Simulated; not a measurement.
# Ba2CuWO6, PBE: a self-consistent calculation at fixed positions

Program: an electronic-structure code (development build), plane waves with its own PAW datasets. The cell is strained, with displaced atoms. It was generated, and needn't be a real material.

## Input

Lengths are in Å, energies in eV and positions fractional. Keys for the starting density, mixing and convergence are left out.

```yaml
crystal:
  lattice:
    - [-0.001722, 5.587098, 0.00211]
    - [5.580559, -0.001722, -0.006627]
    - [2.794562, 2.791051, -4.341357]
  atoms:
    - { symbol: Ba, position: [0.751973, 0.235225, 0.493789] }
    - { symbol: Ba, position: [0.254531, 0.753784, 0.49409] }
    - { symbol: Cu, position: [0.012673, 0.985715, 0.978966] }
    - { symbol: W, position: [0.493334, 0.496575, 0.011351] }
    - { symbol: O, position: [0.23434, 0.257955, 0.031423] }
    - { symbol: O, position: [0.256939, 0.767777, 0.023826] }
    - { symbol: O, position: [0.769271, 0.743338, 0.993545] }
    - { symbol: O, position: [0.740674, 0.240086, 0.007229] }
    - { symbol: O, position: [0.302749, 0.300708, 0.414879] }
    - { symbol: O, position: [0.722038, 0.711651, 0.555425] }
kpoints:
  mp_grid: { grid: [4, 4, 4], shift: [0.5, 0.0, 0.0] }
magnetization:
  spin_polarized: false
scf:
  occupations: { method: gaussian, width: 0.0216 }
  lower_state_search: "off"
hamiltonian:
  pseudopotentials: { kind: paw }
  xc: pbe
basis:
  ecutwfc: 420
```

## Result

- Free energy: -32320.3128 eV per cell, -3232.0313 eV per atom (its zero depends on the PAW datasets)
- Energy extrapolated to zero smearing: -32320.3110 eV per cell
- Valence electrons: 89
- k-points at the start of the run: 32
- Spin: not polarised

Electrons near each atom are the smooth valence density's integral over a sphere (radii in Å: Ba 1.40, Cu 1.40, W 1.40, O 0.95). The spheres may overlap, only waves up to 11 Å⁻¹ are summed, and the values aren't ionic charges.

| Atom | Electrons |
|---|---|
| Ba 1 | 7.40 |
| Ba 2 | 7.41 |
| Cu 3 | 19.01 |
| W 4 | 13.60 |
| O 5 | 5.72 |
| O 6 | 5.72 |
| O 7 | 5.72 |
| O 8 | 5.68 |
| O 9 | 5.86 |
| O 10 | 5.69 |

Long-wave Fourier components of the smooth valence density, as its integral over the cell times exp(-iG·r), in electrons:

| h k l | d, Å | Re | Im |
|---|---|---|---|
| 1 0 0 | 4.699 | 4.29 | -1.44 |
| 0 1 1 | 4.699 | 3.37 | 3.91 |
| 1 0 1 | 4.696 | 3.36 | 1.21 |
| 0 1 0 | 4.689 | 4.62 | 1.47 |
| 0 0 1 | 4.339 | 26.0 | -1.72 |
| 1 -1 0 | 3.950 | 24.7 | -2.76 |
| 1 1 1 | 3.947 | 24.7 | 1.23 |
| 1 -1 -1 | 2.924 | 18.7 | -3.69 |
| 1 1 2 | 2.921 | 18.6 | 3.03 |
| 1 1 0 | 2.918 | 20.0 | 1.56 |
| 1 -1 1 | 2.918 | 19.7 | -1.60 |
| 2 0 1 | 2.793 | 18.2 | 0.73 |
| 0 2 1 | 2.790 | 17.7 | 6.86 |
| 0 1 2 | 2.571 | 10.8 | 6.13 |

This state isn't known to be the ground state.
